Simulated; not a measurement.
# Ru2Cl4, PBEsol with spin-orbit coupling: a self-consistent calculation at fixed positions

Program: an electronic-structure code (development build), plane waves with its own PAW datasets. The cell is a known structure type with other elements put in, at an estimated volume. It was generated, and needn't be a real material.

## Input

Lengths are in Å, energies in eV and positions fractional. Keys for the starting density, mixing and convergence are left out.

```yaml
crystal:
  lattice:
    - [3.60702134, 0.0, 0.0]
    - [-3.60702134, 6.24754512, 0.0]
    - [-1.80351067, 1.04125454, 5.84161082]
  atoms:
    - { symbol: Ru, position: [0.0, 0.0, 0.0], spin: 2, spin_axis: [-0.29081, 0.1679, 0.94193] }
    - { symbol: Ru, position: [0.0, 0.5, 0.0], spin: 2, spin_axis: [-0.29081, 0.1679, 0.94193] }
    - { symbol: Cl, position: [0.58833, 0.205835, 0.765] }
    - { symbol: Cl, position: [0.58833, 0.705835, 0.765] }
    - { symbol: Cl, position: [0.41167, 0.294165, 0.235] }
    - { symbol: Cl, position: [0.41167, 0.794165, 0.235] }
kpoints:
  mp_grid: { grid: [6, 3, 3], shift: [0.5, 0.0, 0.0] }
magnetization:
  noncollinear: true
  spin_orbit: true
scf:
  occupations: { method: fermi_dirac, width: 0.0153 }
hamiltonian:
  pseudopotentials: { kind: paw_fr }
  xc: pbesol
basis:
  ecutwfc: 420
```

## Result

- Free energy: -15880.2003 eV per cell, -2646.7001 eV per atom (its zero depends on the PAW datasets)
- Energy extrapolated to zero smearing: -15880.2003 eV per cell
- Valence electrons: 60
- k-points at the start of the run: 27
- Spin: spinor wavefunctions, with every site's spin moment under 0.01 μB

Electrons near each atom are the smooth valence density's integral over a sphere (radii in Å: Ru 1.40, Cl 1.28). The spheres may overlap, only waves up to 11 Å⁻¹ are summed, and the values aren't ionic charges.

| Atom | Electrons |
|---|---|
| Ru 1 | 14.95 |
| Ru 2 | 14.95 |
| Cl 3 | 6.20 |
| Cl 4 | 6.20 |
| Cl 5 | 6.20 |
| Cl 6 | 6.20 |

Long-wave Fourier components of the smooth valence density, as its integral over the cell times exp(-iG·r), in electrons:

| h k l | d, Å | Re | Im |
|---|---|---|---|
| 0 0 1 | 5.842 | 29.8 | 0.00 |
| 0 2 0 | 3.075 | 7.61 | 0.00 |
| 1 0 0 | 3.075 | 7.61 | 0.00 |
| 1 -2 -1 | 3.075 | 7.61 | 0.00 |
| 1 0 -1 | 2.942 | 24.8 | 0.00 |
| 1 -2 0 | 2.942 | 24.8 | 0.00 |
| 0 2 1 | 2.942 | 24.8 | 0.00 |
| 0 0 2 | 2.921 | 5.93 | 0.00 |
| 0 2 -1 | 2.543 | 9.97 | 0.00 |
| 1 0 1 | 2.543 | 9.97 | 0.00 |
| 1 -2 -2 | 2.543 | 9.97 | 0.00 |
| 1 0 -2 | 2.332 | 22.5 | 0.00 |
| 1 -2 1 | 2.332 | 22.5 | 0.00 |
| 0 2 2 | 2.332 | 22.5 | 0.00 |

This state isn't known to be the ground state.
